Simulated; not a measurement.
# Ca6Ta3, r2SCAN with spin-orbit coupling: a self-consistent calculation at fixed positions

Program: an electronic-structure code (development build), plane waves with its own PAW datasets. The cell is a known structure type with other elements put in, at an estimated volume. It was generated, and needn't be a real material.

## Input

Lengths are in Å, energies in eV and positions fractional. Keys for the starting density, mixing and convergence are left out.

```yaml
crystal:
  lattice:
    - [2.739135, 4.744318, 0.0]
    - [-2.739135, 4.744318, 0.0]
    - [0.0, 0.0, 7.466335]
  atoms:
    - { symbol: Ca, position: [0.164, 0.164, 0.5] }
    - { symbol: Ca, position: [0.836, 0.328, 0.83333] }
    - { symbol: Ca, position: [0.672, 0.164, 0.16667] }
    - { symbol: Ca, position: [0.836, 0.836, 0.5] }
    - { symbol: Ca, position: [0.164, 0.672, 0.83333] }
    - { symbol: Ca, position: [0.328, 0.836, 0.16667] }
    - { symbol: Ta, position: [0.5, 0.5, 0.5] }
    - { symbol: Ta, position: [0.5, 0.0, 0.83333] }
    - { symbol: Ta, position: [0.0, 0.5, 0.16667] }
kpoints:
  mp_grid: { grid: [4, 4, 3], shift: [0.0, 0.0, 0.5] }
magnetization:
  noncollinear: true
  spin_orbit: true
scf:
  occupations: { method: methfessel_paxton, width: 0.029 }
hamiltonian:
  pseudopotentials: { kind: paw_fr }
  xc: r2scan
basis:
  ecutwfc: 500
```

## Result

- Free energy: -40674.8342 eV per cell, -4519.4260 eV per atom (its zero depends on the PAW datasets)
- Energy extrapolated to zero smearing: -40674.8340 eV per cell
- Valence electrons: 99
- k-points at the start of the run: 8
- Spin: spinor wavefunctions, with every site's spin moment under 0.01 μB

Electrons near each atom are the smooth valence density's integral over a sphere (radii in Å: Ca 1.40, Ta 1.40). The spheres may overlap, only waves up to 11 Å⁻¹ are summed, and the values aren't ionic charges.

| Atom | Electrons |
|---|---|
| Ca 1 | 8.80 |
| Ca 2 | 8.80 |
| Ca 3 | 8.80 |
| Ca 4 | 8.80 |
| Ca 5 | 8.80 |
| Ca 6 | 8.80 |
| Ta 7 | 11.12 |
| Ta 8 | 11.12 |
| Ta 9 | 11.12 |

Long-wave Fourier components of the smooth valence density, as its integral over the cell times exp(-iG·r), in electrons:

| h k l | d, Å | Re | Im |
|---|---|---|---|
| 1 1 0 | 4.744 | -1.29 | 0.00 |
| 0 1 0 | 4.744 | -1.29 | 0.00 |
| 1 0 0 | 4.744 | -1.29 | 0.00 |
| 0 1 1 | 4.004 | 1.86 | 3.23 |
| 0 1 -1 | 4.004 | 1.86 | -3.23 |
| 1 0 1 | 4.004 | 1.86 | -3.23 |
| 1 0 -1 | 4.004 | 1.86 | 3.23 |
| 1 1 1 | 4.004 | -3.73 | 0.00 |
| 1 1 -1 | 4.004 | -3.73 | 0.00 |
| 1 1 2 | 2.934 | 1.70 | 0.00 |
| 1 1 -2 | 2.934 | 1.70 | 0.00 |
| 0 1 2 | 2.934 | -0.85 | 1.47 |
| 0 1 -2 | 2.934 | -0.85 | -1.47 |
| 1 0 2 | 2.934 | -0.85 | -1.47 |

A later search on this cell and these settings reached a state 56 meV per atom lower, so the state above isn't the ground state.
